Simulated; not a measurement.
# HfF2, r2SCAN: a self-consistent calculation at fixed positions

Program: an electronic-structure code (development build), plane waves with its own PAW datasets. The system is an isolated atom, molecule or cluster in a periodic box.

## Input

Lengths are in Å, energies in eV and positions fractional. Keys for the starting density, mixing and convergence are left out.

```yaml
crystal:
  lattice:
    - [14.659015, 0.0, 0.0]
    - [0.0, 14.659015, 0.0]
    - [0.0, 0.0, 14.659015]
  atoms:
    - { symbol: Hf, position: [0.5, 0.5, 0.5] }
    - { symbol: F, position: [0.5, 0.5, 0.651185742] }
    - { symbol: F, position: [0.5, 0.5, 0.348814258] }
kpoints:
  mp_grid: { grid: [1, 1, 1], shift: [0.0, 0.0, 0.0] }
magnetization:
  spin_polarized: false
scf:
  occupations: { method: fermi_dirac }
  lower_state_search: "off"
hamiltonian:
  pseudopotentials: { kind: paw }
  xc: r2scan
basis:
  ecutwfc: 500
```

## Result

- Free energy: -17350.2257 eV per cell, -5783.4086 eV per atom (its zero depends on the PAW datasets)
- Energy extrapolated to zero smearing: -17350.2176 eV per cell
- Valence electrons: 40
- k-points at the start of the run: 1
- Spin: not polarised

Electrons near each atom are the smooth valence density's integral over a sphere (radii in Å: Hf 1.40, F 0.96). The spheres may overlap, only waves up to 11 Å⁻¹ are summed, and the values aren't ionic charges.

| Atom | Electrons |
|---|---|
| Hf 1 | 23.37 |
| F 2 | 6.63 |
| F 3 | 6.63 |

Long-wave Fourier components of the smooth valence density, as its integral over the cell times exp(-iG·r), in electrons:

| h k l | d, Å | Re | Im |
|---|---|---|---|
| 0 0 1 | 14.659 | -33.2 | 0.00 |
| 0 1 0 | 14.659 | -39.3 | 0.00 |
| 1 0 0 | 14.659 | -39.3 | 0.00 |
| 0 1 1 | 10.366 | 32.6 | 0.00 |
| 0 1 -1 | 10.366 | 32.6 | 0.00 |
| 1 0 1 | 10.366 | 32.6 | 0.00 |
| 1 0 -1 | 10.366 | 32.6 | 0.00 |
| 1 1 0 | 10.366 | 38.6 | 0.00 |
| 1 -1 0 | 10.366 | 38.6 | 0.00 |
| 1 1 1 | 8.463 | -32.0 | 0.00 |
| 1 1 -1 | 8.463 | -32.0 | 0.00 |
| 1 -1 1 | 8.463 | -32.0 | 0.00 |
| 1 -1 -1 | 8.463 | -32.0 | 0.00 |
| 0 0 2 | 7.330 | 18.8 | 0.00 |

This state isn't known to be the ground state.
